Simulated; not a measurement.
# Lu2B2Al, PBE with spin-orbit coupling: a self-consistent calculation at fixed positions

Program: an electronic-structure code (development build), plane waves with its own PAW datasets. The cell is a known structure type with other elements put in, at an estimated volume. It was generated, and needn't be a real material.

## Input

Lengths are in Å, energies in eV and positions fractional. Keys for the starting density, mixing and convergence are left out.

```yaml
crystal:
  lattice:
    - [0.0, 0.0, 3.766197]
    - [3.961049, -2.66486, 1.883099]
    - [3.961049, 2.66486, -1.883099]
  atoms:
    - { symbol: Lu, position: [0.5, 0.71113, 0.71113] }
    - { symbol: Lu, position: [0.5, 0.28887, 0.28887] }
    - { symbol: B, position: [0.7893, 0.7107, 0.2893] }
    - { symbol: B, position: [0.2107, 0.2893, 0.7107] }
    - { symbol: Al, position: [0.0, 0.0, 0.0] }
kpoints:
  mp_grid: { grid: [6, 4, 4], shift: [0.5, 0.5, 0.5] }
magnetization:
  noncollinear: true
  spin_orbit: true
scf:
  occupations: { method: fermi_dirac }
hamiltonian:
  pseudopotentials: { kind: paw_fr }
  xc: pbe
basis:
  ecutwfc: 420
```

## Result

- Free energy: -30349.5138 eV per cell, -6069.9028 eV per atom (its zero depends on the PAW datasets)
- Energy extrapolated to zero smearing: -30349.4729 eV per cell
- Valence electrons: 59
- k-points at the start of the run: 30
- Spin: spinor wavefunctions, with every site's spin moment under 0.01 μB

Electrons near each atom are the smooth valence density's integral over a sphere (radii in Å: Lu 1.40, B 1.15, Al 1.40). The spheres may overlap, only waves up to 11 Å⁻¹ are summed, and the values aren't ionic charges.

| Atom | Electrons |
|---|---|
| Lu 1 | 22.97 |
| Lu 2 | 22.97 |
| B 3 | 2.57 |
| B 4 | 2.57 |
| Al 5 | 2.28 |

Long-wave Fourier components of the smooth valence density, as its integral over the cell times exp(-iG·r), in electrons:

| h k l | d, Å | Re | Im |
|---|---|---|---|
| 0 1 0 | 4.422 | -9.51 | 0.00 |
| 0 0 1 | 4.422 | -9.51 | 0.00 |
| 0 1 1 | 3.961 | -29.8 | 0.00 |
| 1 0 -1 | 3.401 | 6.34 | 0.00 |
| 1 1 0 | 3.401 | 6.34 | 0.00 |
| 1 0 0 | 3.076 | -33.6 | 0.00 |
| 1 1 -1 | 3.076 | -33.6 | 0.00 |
| 0 1 -1 | 2.665 | 30.0 | 0.00 |
| 1 1 1 | 2.429 | 26.8 | 0.00 |
| 1 2 0 | 2.429 | 26.8 | 0.00 |
| 1 -1 -1 | 2.429 | 26.8 | 0.00 |
| 1 0 -2 | 2.429 | 26.8 | 0.00 |
| 0 2 1 | 2.366 | 19.2 | 0.00 |
| 0 1 2 | 2.366 | 19.2 | 0.00 |

This state isn't known to be the ground state.
